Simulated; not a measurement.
# Fe2N2, PBE +U with spin-orbit coupling: a self-consistent calculation at fixed positions

Program: an electronic-structure code (development build), plane waves with its own PAW datasets. The cell is strained, with displaced atoms. It was generated, and needn't be a real material.

## Input

Lengths are in Å, energies in eV and positions fractional. Keys for the starting density, mixing and convergence are left out.

```yaml
crystal:
  lattice:
    - [-2.157935, -0.018435, 2.148699]
    - [2.163578, 0.004283, 2.154342]
    - [0.022718, 4.35356, -0.014152]
  atoms:
    - { symbol: Fe, position: [0.001427, 0.998037, 0.00201], spin: 4, spin_axis: [-0.70861, -0.00605, 0.70558] }
    - { symbol: Fe, position: [0.498575, 0.479898, 0.496676], spin: 4, spin_axis: [-0.70861, -0.00605, 0.70558] }
    - { symbol: "N", position: [0.021301, 0.484213, 0.243921] }
    - { symbol: "N", position: [0.518755, 0.998516, 0.759534] }
kpoints:
  mp_grid: { grid: [6, 6, 4], shift: [0.5, 0.0, 0.5] }
magnetization:
  noncollinear: true
  spin_orbit: true
scf:
  occupations: { method: fermi_dirac }
hamiltonian:
  pseudopotentials: { kind: paw_fr }
  xc: pbe
  hubbard:
    projectors: all-electron-ortho-atomic
    sites: [{ species: Fe, l: d, u_eff: 1.88 }]
basis:
  ecutwfc: 420
```

## Result

- Free energy: -9726.3183 eV per cell, -2431.5796 eV per atom (its zero depends on the PAW datasets)
- Energy extrapolated to zero smearing: -9726.2927 eV per cell
- Valence electrons: 42
- k-points at the start of the run: 144
- Spin: spinor wavefunctions
- Total spin moment of the cell: about (0.0, -0.1, 0.1) μB

Electrons near each atom are the smooth valence density's integral over a sphere (radii in Å: Fe 1.40, N 1.02). The spheres may overlap, only waves up to 11 Å⁻¹ are summed, and the values aren't ionic charges. The spin moments are the program's own, under a smooth weight round each atom that overlaps its neighbours', so an atom can show some of a neighbour's spin and they needn't add up to the total.

| Atom | Electrons | Spin moment (x, y, z), μB |
|---|---|---|
| Fe 1 | 16.82 | 0.51, 2.25, -1.54 |
| Fe 2 | 16.56 | -0.53, -2.33, 1.60 |
| N 3 | 5.12 | 0.00, 0.01, -0.01 |
| N 4 | 5.09 | 0.01, 0.04, -0.03 |

Eigenvalues of the Hubbard occupation matrices (spin and orbital together):

- Fe 1 3d: 0.26 0.33 0.35 0.37 0.41 0.89 0.90 0.92 0.97 0.98
- Fe 2 3d: 0.25 0.31 0.34 0.36 0.40 0.91 0.92 0.94 0.98 0.98

Long-wave Fourier components of the smooth valence density, as the integral over the cell of the density times exp(-iG·r), in electrons:

| h k l | d, Å | Re | Im |
|---|---|---|---|
| 0 0 1 | 4.353 | 0.42 | -0.45 |
| 0 1 0 | 3.053 | 0.10 | -1.62 |
| 1 0 0 | 3.045 | -0.01 | -0.26 |
| 1 0 -1 | 2.509 | 20.9 | 5.69 |
| 0 1 1 | 2.503 | 19.8 | 7.24 |
| 0 1 -1 | 2.497 | 20.5 | -4.45 |
| 1 0 1 | 2.481 | 19.2 | -5.58 |
| 0 0 2 | 2.177 | 13.4 | 0.26 |
| 1 -1 0 | 2.161 | 13.3 | -0.38 |
| 1 1 0 | 2.151 | 13.2 | 1.59 |
| 1 -1 -1 | 1.944 | -0.33 | 1.12 |
| 1 1 -1 | 1.934 | 0.00 | -0.81 |
| 1 -1 1 | 1.927 | 0.05 | 0.51 |
| 1 1 1 | 1.924 | -0.25 | -1.30 |

This state isn't known to be the ground state.
